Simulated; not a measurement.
# Rb3AuO, r2SCAN50: a self-consistent calculation at fixed positions

Program: an electronic-structure code (development build), plane waves with its own PAW datasets. The cell is strained, with displaced atoms. It was generated, and needn't be a real material.

## Input

Lengths are in Å, energies in eV and positions fractional. Keys for the starting density, mixing and convergence are left out.

```yaml
crystal:
  lattice:
    - [5.697643, -0.021912, 0.035443]
    - [-0.021912, 5.512347, -0.078265]
    - [0.035443, -0.078265, 5.659164]
  atoms:
    - { symbol: Rb, position: [0.504894, 0.507513, 0.018075] }
    - { symbol: Rb, position: [0.947533, 0.499115, 0.526606] }
    - { symbol: Rb, position: [0.486399, 0.992304, 0.553832] }
    - { symbol: Au, position: [0.968971, 0.997609, 0.005403] }
    - { symbol: O, position: [0.489171, 0.489947, 0.509813] }
kpoints:
  mp_grid: { grid: [2, 2, 2], shift: [0, 0, 0] }
magnetization:
  spin_polarized: false
scf:
  occupations: { method: fermi_dirac, width: 0.042 }
hamiltonian:
  pseudopotentials: { kind: paw }
  xc: r2scan50
basis:
  ecutwfc: 500
```

## Result

The hybrid ran on the mesh above. Its free energy and density were then corrected to a 3×3×3 mesh, by adding the change that an r2SCAN run showed between the two meshes.

- Free energy: -23558.4422 eV per cell, -4711.6884 eV per atom (its zero depends on the PAW datasets)
- Valence electrons: 52
- k-points at the start of the run: 8
- Spin: not polarised

Electrons near each atom are the smooth valence density's integral over a sphere (radii in Å: Rb 1.40, Au 1.40, O 0.95). The spheres may overlap, only waves up to 11 Å⁻¹ are summed, and the values aren't ionic charges.

| Atom | Electrons |
|---|---|
| Rb 1 | 7.47 |
| Rb 2 | 7.48 |
| Rb 3 | 7.48 |
| Au 4 | 17.82 |
| O 5 | 5.60 |

Long-wave Fourier components of the smooth valence density, as the integral over the cell of the density times exp(-iG·r), in electrons:

| h k l | d, Å | Re | Im |
|---|---|---|---|
| 1 0 0 | 5.697 | 2.93 | 4.66 |
| 0 0 1 | 5.657 | 4.01 | 2.50 |
| 0 1 0 | 5.511 | 3.55 | 0.48 |
| 1 0 1 | 4.039 | 14.4 | 0.92 |
| 0 1 -1 | 4.004 | 14.9 | -0.11 |
| 1 0 -1 | 3.990 | 14.3 | 3.24 |
| 1 -1 0 | 3.976 | 14.6 | 0.77 |
| 1 1 0 | 3.946 | 14.4 | 0.79 |
| 0 1 1 | 3.893 | 14.6 | 1.32 |
| 1 -1 1 | 3.298 | 21.4 | 1.02 |
| 1 1 -1 | 3.254 | 20.2 | 6.58 |
| 1 1 1 | 3.219 | 20.9 | 0.81 |
| 1 -1 -1 | 3.210 | 20.1 | 6.72 |
| 2 0 0 | 2.849 | 25.7 | 7.66 |

This state isn't known to be the ground state.
